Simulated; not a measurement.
# SbSe4Na3, PBE: a self-consistent calculation at fixed positions

Program: an electronic-structure code (development build), plane waves with its own PAW datasets. The cell matches entry 7222865 of the Crystallography Open Database, at 1.005 times its volume per atom.

## Input

Lengths are in Å, energies in eV and positions fractional. Keys for the starting density, mixing and convergence are left out.

```yaml
crystal:
  lattice:
    - [-3.757176, 3.757176, 3.757176]
    - [3.757176, -3.757176, 3.757176]
    - [3.757176, 3.757176, -3.757176]
  atoms:
    - { symbol: Sb, position: [0.0, 0.0, 0.0] }
    - { symbol: Se, position: [0.3804, 0.3804, 0.3804] }
    - { symbol: Se, position: [0.6196, 0.0, 0.0] }
    - { symbol: Se, position: [0.0, 0.0, 0.6196] }
    - { symbol: Se, position: [0.0, 0.6196, 0.0] }
    - { symbol: Na, position: [0.0, 0.5, 0.5] }
    - { symbol: Na, position: [0.5, 0.0, 0.5] }
    - { symbol: Na, position: [0.5, 0.5, 0.0] }
kpoints:
  mp_grid: { grid: [4, 4, 4], shift: [0.0, 0.0, 0.0] }
magnetization:
  spin_polarized: false
scf:
  occupations: { method: fermi_dirac }
  lower_state_search: "off"
hamiltonian:
  pseudopotentials: { kind: paw }
  xc: pbe
basis:
  ecutwfc: 420
```

## Result

- Free energy: -32825.8315 eV per cell, -4103.2289 eV per atom (its zero depends on the PAW datasets)
- Energy extrapolated to zero smearing: -32825.8313 eV per cell
- Valence electrons: 106
- k-points at the start of the run: 8
- Spin: not polarised

Electrons near each atom are the smooth valence density's integral over a sphere (radii in Å: Sb 1.40, Se 1.40, Na 1.40). The spheres may overlap, only waves up to 11 Å⁻¹ are summed, and the values aren't ionic charges.

| Atom | Electrons |
|---|---|
| Sb 1 | 13.24 |
| Se 2 | 15.00 |
| Se 3 | 15.00 |
| Se 4 | 15.00 |
| Se 5 | 15.00 |
| Na 6 | 8.21 |
| Na 7 | 8.21 |
| Na 8 | 8.21 |

Long-wave Fourier components of the smooth valence density, as its integral over the cell times exp(-iG·r), in electrons:

| h k l | d, Å | Re | Im |
|---|---|---|---|
| 0 0 1 | 5.313 | 11.8 | 0.00 |
| 0 1 0 | 5.313 | 11.8 | 0.00 |
| 0 1 -1 | 5.313 | 11.8 | 0.00 |
| 1 0 0 | 5.313 | 11.8 | 0.00 |
| 1 0 -1 | 5.313 | 11.8 | 0.00 |
| 1 -1 0 | 5.313 | 11.8 | 0.00 |
| 1 1 -1 | 3.757 | -4.32 | 0.00 |
| 1 -1 1 | 3.757 | -4.32 | 0.00 |
| 1 -1 -1 | 3.757 | -4.32 | 0.00 |
| 0 1 1 | 3.068 | -2.15 | 26.3 |
| 0 1 -2 | 3.068 | -2.15 | 26.3 |
| 0 2 -1 | 3.068 | -2.15 | -26.3 |
| 1 0 1 | 3.068 | -2.15 | 26.3 |
| 1 0 -2 | 3.068 | -2.15 | 26.3 |

This state isn't known to be the ground state.
